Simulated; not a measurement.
# HgBa2, r2SCAN: a self-consistent calculation at fixed positions

Program: an electronic-structure code (development build), plane waves with its own PAW datasets. The cell is a crystal's, with a point defect. It was generated, and needn't be a real material.

## Input

Lengths are in Å, energies in eV and positions fractional. Keys for the starting density, mixing and convergence are left out.

```yaml
crystal:
  lattice:
    - [-0.061822, 4.255409, 0.002681]
    - [4.168252, -0.061822, 0.038256]
    - [1.984035, 2.091945, -7.673933]
  atoms:
    - { symbol: Hg, position: [0.384002, 0.34002, 0.262783] }
    - { symbol: Ba, position: [0.70899, 0.621732, 0.719838] }
    - { symbol: Ba, position: [0.013706, 0.001825, 0.006823] }
kpoints:
  mp_grid: { grid: [5, 5, 3], shift: [0.0, 0.5, 0.0] }
magnetization:
  spin_polarized: false
scf:
  occupations: { method: fermi_dirac }
  lower_state_search: "off"
hamiltonian:
  pseudopotentials: { kind: paw }
  xc: r2scan
basis:
  ecutwfc: 500
```

## Result

- Free energy: -25756.5374 eV per cell, -8585.5125 eV per atom (its zero depends on the PAW datasets)
- Energy extrapolated to zero smearing: -25756.4740 eV per cell
- Valence electrons: 40
- k-points at the start of the run: 38
- Spin: not polarised

Electrons near each atom are the smooth valence density's integral over a sphere (radii in Å: Hg 1.40, Ba 1.40). The spheres may overlap, only waves up to 11 Å⁻¹ are summed, and the values aren't ionic charges.

| Atom | Electrons |
|---|---|
| Hg 1 | 18.52 |
| Ba 2 | 7.39 |
| Ba 3 | 7.42 |

Long-wave Fourier components of the smooth valence density, as its integral over the cell times exp(-iG·r), in electrons:

| h k l | d, Å | Re | Im |
|---|---|---|---|
| 0 0 1 | 7.693 | 5.17 | -10.8 |
| 1 0 0 | 4.102 | -7.59 | -5.69 |
| 1 0 1 | 4.098 | -8.78 | 9.35 |
| 0 1 0 | 4.040 | -6.70 | -9.45 |
| 0 1 1 | 4.003 | -9.83 | 4.65 |
| 0 0 2 | 3.847 | -14.3 | 0.11 |
| 1 0 -1 | 3.277 | 17.5 | -9.14 |
| 1 0 2 | 3.272 | 17.4 | 3.40 |
| 0 1 -1 | 3.263 | 18.8 | -3.86 |
| 0 1 2 | 3.205 | 16.0 | 8.08 |
| 1 -1 0 | 3.021 | 18.4 | -5.45 |
| 1 1 1 | 2.934 | 18.5 | -0.42 |
| 1 -1 1 | 2.824 | -0.14 | -8.68 |
| 1 -1 -1 | 2.801 | 3.25 | 9.31 |

This state isn't known to be the ground state.
